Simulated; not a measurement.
# AuS2, PBE: a self-consistent calculation at fixed positions

Program: an electronic-structure code (development build), plane waves with its own PAW datasets. The cell is a known structure type with other elements put in, then strained and with its atoms displaced. It was generated, and needn't be a real material.

## Input

Lengths are in Å, energies in eV and positions fractional. Keys for the starting density, mixing and convergence are left out.

```yaml
crystal:
  lattice:
    - [3.136394, 1.893517, 0.010763]
    - [3.143914, -1.905785, -0.06742]
    - [0.036857, -0.089921, -4.404081]
  atoms:
    - { symbol: Au, position: [0.05711, 0.983987, 0.017045] }
    - { symbol: S, position: [0.64926, 0.63705, 0.70727] }
    - { symbol: S, position: [0.30124, 0.298633, 0.293824] }
kpoints:
  mp_grid: { grid: [6, 6, 4], shift: [0.5, 0.5, 0.5] }
magnetization:
  spin_polarized: false
scf:
  occupations: { method: fermi_dirac, width: 0.0818 }
  lower_state_search: "off"
hamiltonian:
  pseudopotentials: { kind: paw }
  xc: pbe
basis:
  ecutwfc: 420
```

## Result

- Free energy: -14952.0545 eV per cell, -4984.0182 eV per atom (its zero depends on the PAW datasets)
- Energy extrapolated to zero smearing: -14952.0394 eV per cell
- Valence electrons: 31
- k-points at the start of the run: 72
- Spin: not polarised

Electrons near each atom are the smooth valence density's integral over a sphere (radii in Å: Au 1.40, S 1.32). The spheres may overlap, only waves up to 11 Å⁻¹ are summed, and the values aren't ionic charges.

| Atom | Electrons |
|---|---|
| Au 1 | 18.10 |
| S 2 | 5.24 |
| S 3 | 5.44 |

Long-wave Fourier components of the smooth valence density, as its integral over the cell times exp(-iG·r), in electrons:

| h k l | d, Å | Re | Im |
|---|---|---|---|
| 0 0 1 | 4.401 | 12.6 | -1.57 |
| 0 1 0 | 3.254 | 9.60 | 0.67 |
| 1 0 0 | 3.244 | 8.97 | -4.74 |
| 1 1 0 | 3.140 | 8.83 | -4.14 |
| 0 1 1 | 2.673 | 7.56 | -0.66 |
| 1 0 -1 | 2.644 | 13.8 | -1.97 |
| 1 0 1 | 2.579 | 6.20 | -4.95 |
| 1 1 1 | 2.577 | 12.7 | -2.41 |
| 0 1 -1 | 2.563 | 13.2 | 2.78 |
| 1 1 -1 | 2.535 | 7.50 | -2.34 |
| 0 0 2 | 2.200 | 5.93 | -1.75 |
| 1 -1 0 | 1.898 | 6.96 | -2.91 |
| 0 1 2 | 1.861 | 7.09 | -0.53 |
| 1 0 -2 | 1.843 | 5.97 | -0.90 |

This state isn't known to be the ground state.
